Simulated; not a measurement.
# Rh2TbGa2, PBE: a self-consistent calculation at fixed positions

Program: an electronic-structure code (development build), plane waves with its own PAW datasets. The cell is a known structure type with other elements put in, then strained and with its atoms displaced. It was generated, and needn't be a real material.

## Input

Lengths are in Å, energies in eV and positions fractional. Keys for the starting density, mixing and convergence are left out.

```yaml
crystal:
  lattice:
    - [0.037243, 3.996759, -0.040881]
    - [3.967514, 0.037243, -0.079157]
    - [2.099928, 2.067381, -4.956308]
  atoms:
    - { symbol: Rh, position: [0.707851, 0.246578, 0.513841] }
    - { symbol: Rh, position: [0.249311, 0.682896, 0.507607] }
    - { symbol: Tb, position: [0.940825, 0.074569, 0.024422] }
    - { symbol: Ga, position: [0.330474, 0.415117, 0.260295] }
    - { symbol: Ga, position: [0.641273, 0.670285, 0.720377] }
kpoints:
  mp_grid: { grid: [5, 5, 4], shift: [0.5, 0.5, 0.0] }
magnetization:
  spin_polarized: false
scf:
  occupations: { method: fermi_dirac }
  lower_state_search: "off"
hamiltonian:
  pseudopotentials: { kind: paw }
  xc: pbe
basis:
  ecutwfc: 420
```

## Result

- Free energy: -30310.6565 eV per cell, -6062.1313 eV per atom (its zero depends on the PAW datasets)
- Energy extrapolated to zero smearing: -30310.2310 eV per cell
- Valence electrons: 79
- k-points at the start of the run: 51
- Spin: not polarised

Electrons near each atom are the smooth valence density's integral over a sphere (radii in Å: Rh 1.40, Tb 1.40, Ga 1.40). The spheres may overlap, only waves up to 11 Å⁻¹ are summed, and the values aren't ionic charges.

| Atom | Electrons |
|---|---|
| Rh 1 | 16.94 |
| Rh 2 | 17.06 |
| Tb 3 | 16.98 |
| Ga 4 | 13.27 |
| Ga 5 | 13.26 |

Long-wave Fourier components of the smooth valence density, as its integral over the cell times exp(-iG·r), in electrons:

| h k l | d, Å | Re | Im |
|---|---|---|---|
| 0 0 1 | 4.893 | -15.9 | -0.60 |
| 0 1 1 | 3.726 | 3.95 | -4.43 |
| 1 0 1 | 3.725 | 0.85 | 0.86 |
| 1 0 0 | 3.674 | -1.97 | 3.43 |
| 0 1 0 | 3.625 | -6.37 | -3.42 |
| 1 1 1 | 2.840 | 8.71 | -10.7 |
| 1 -1 0 | 2.789 | 4.46 | 15.9 |
| 0 1 2 | 2.569 | 16.9 | -9.63 |
| 1 0 2 | 2.552 | 20.5 | 3.23 |
| 1 1 2 | 2.503 | 25.9 | 0.11 |
| 1 0 -1 | 2.502 | 25.8 | 5.94 |
| 0 1 -1 | 2.471 | 24.6 | -6.34 |
| 0 0 2 | 2.446 | 11.1 | -7.17 |
| 1 -1 -1 | 2.438 | 17.2 | 6.37 |

This state isn't known to be the ground state.
